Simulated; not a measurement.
# O6Ti2Ba2, r2SCAN: a self-consistent calculation at fixed positions

Program: an electronic-structure code (development build), plane waves with its own PAW datasets. The cell matches entry 1542189 of the Crystallography Open Database, at 1.045 times its volume per atom.

## Input

Lengths are in Å, energies in eV and positions fractional. Keys for the starting density, mixing and convergence are left out.

```yaml
crystal:
  lattice:
    - [8.28537667, 0.0, 0.0]
    - [0.0, 4.14268834, 0.0]
    - [0.0, 0.0, 4.14268834]
  atoms:
    - { symbol: O, position: [0.0, 0.0, 0.5] }
    - { symbol: O, position: [0.5, 0.0, 0.5] }
    - { symbol: O, position: [0.25, 0.0, 0.0] }
    - { symbol: O, position: [0.75, 0.0, 0.0] }
    - { symbol: O, position: [0.0, 0.5, 0.0] }
    - { symbol: O, position: [0.5, 0.5, 0.0] }
    - { symbol: Ti, position: [0.25, 0.5, 0.5] }
    - { symbol: Ti, position: [0.75, 0.5, 0.5] }
    - { symbol: Ba, position: [0.0, 0.0, 0.0] }
    - { symbol: Ba, position: [0.5, 0.0, 0.0] }
kpoints:
  mp_grid: { grid: [2, 4, 4], shift: [0.0, 0.5, 0.5] }
magnetization:
  spin_polarized: true
scf:
  occupations: { method: fermi_dirac }
hamiltonian:
  pseudopotentials: { kind: paw }
  xc: r2scan
basis:
  ecutwfc: 500
```

## Result

- Free energy: -20333.9714 eV per cell, -2033.3971 eV per atom (its zero depends on the PAW datasets)
- Energy extrapolated to zero smearing: -20333.9082 eV per cell
- Valence electrons: 80
- k-points at the start of the run: 6
- Spin: collinear
- Total spin moment of the cell: about 5.0 μB

Electrons near each atom are the smooth valence density's integral over a sphere (radii in Å: O 0.95, Ti 1.40, Ba 1.40). The spheres may overlap, only waves up to 11 Å⁻¹ are summed, and the values aren't ionic charges. The spin moments are the program's own, from other spheres that don't overlap.

| Atom | Electrons | Spin moment, μB |
|---|---|---|
| O 1 | 5.71 | 0.15 |
| O 2 | 5.71 | 0.15 |
| O 3 | 5.74 | -0.02 |
| O 4 | 5.74 | -0.02 |
| O 5 | 5.71 | 0.15 |
| O 6 | 5.71 | 0.15 |
| Ti 7 | 10.25 | 1.86 |
| Ti 8 | 10.25 | 1.86 |
| Ba 9 | 8.46 | 0.09 |
| Ba 10 | 8.46 | 0.09 |

Long-wave Fourier components of the smooth valence density, as its integral over the cell times exp(-iG·r), in electrons:

| h k l | d, Å | Re | Im |
|---|---|---|---|
| 0 0 1 | 4.143 | 4.09 | 0.00 |
| 0 1 0 | 4.143 | 4.09 | 0.00 |
| 2 0 0 | 4.143 | 3.94 | 0.00 |
| 0 1 1 | 2.929 | 12.1 | 0.00 |
| 0 1 -1 | 2.929 | 12.1 | 0.00 |
| 2 0 1 | 2.929 | 11.9 | 0.00 |
| 2 0 -1 | 2.929 | 11.9 | 0.00 |
| 2 1 0 | 2.929 | 11.9 | 0.00 |
| 2 -1 0 | 2.929 | 11.9 | 0.00 |
| 2 1 1 | 2.392 | -30.6 | 0.00 |
| 2 1 -1 | 2.392 | -30.6 | 0.00 |
| 2 -1 1 | 2.392 | -30.6 | 0.00 |
| 2 -1 -1 | 2.392 | -30.6 | 0.00 |
| 0 0 2 | 2.071 | 32.0 | 0.00 |

This state isn't known to be the ground state.
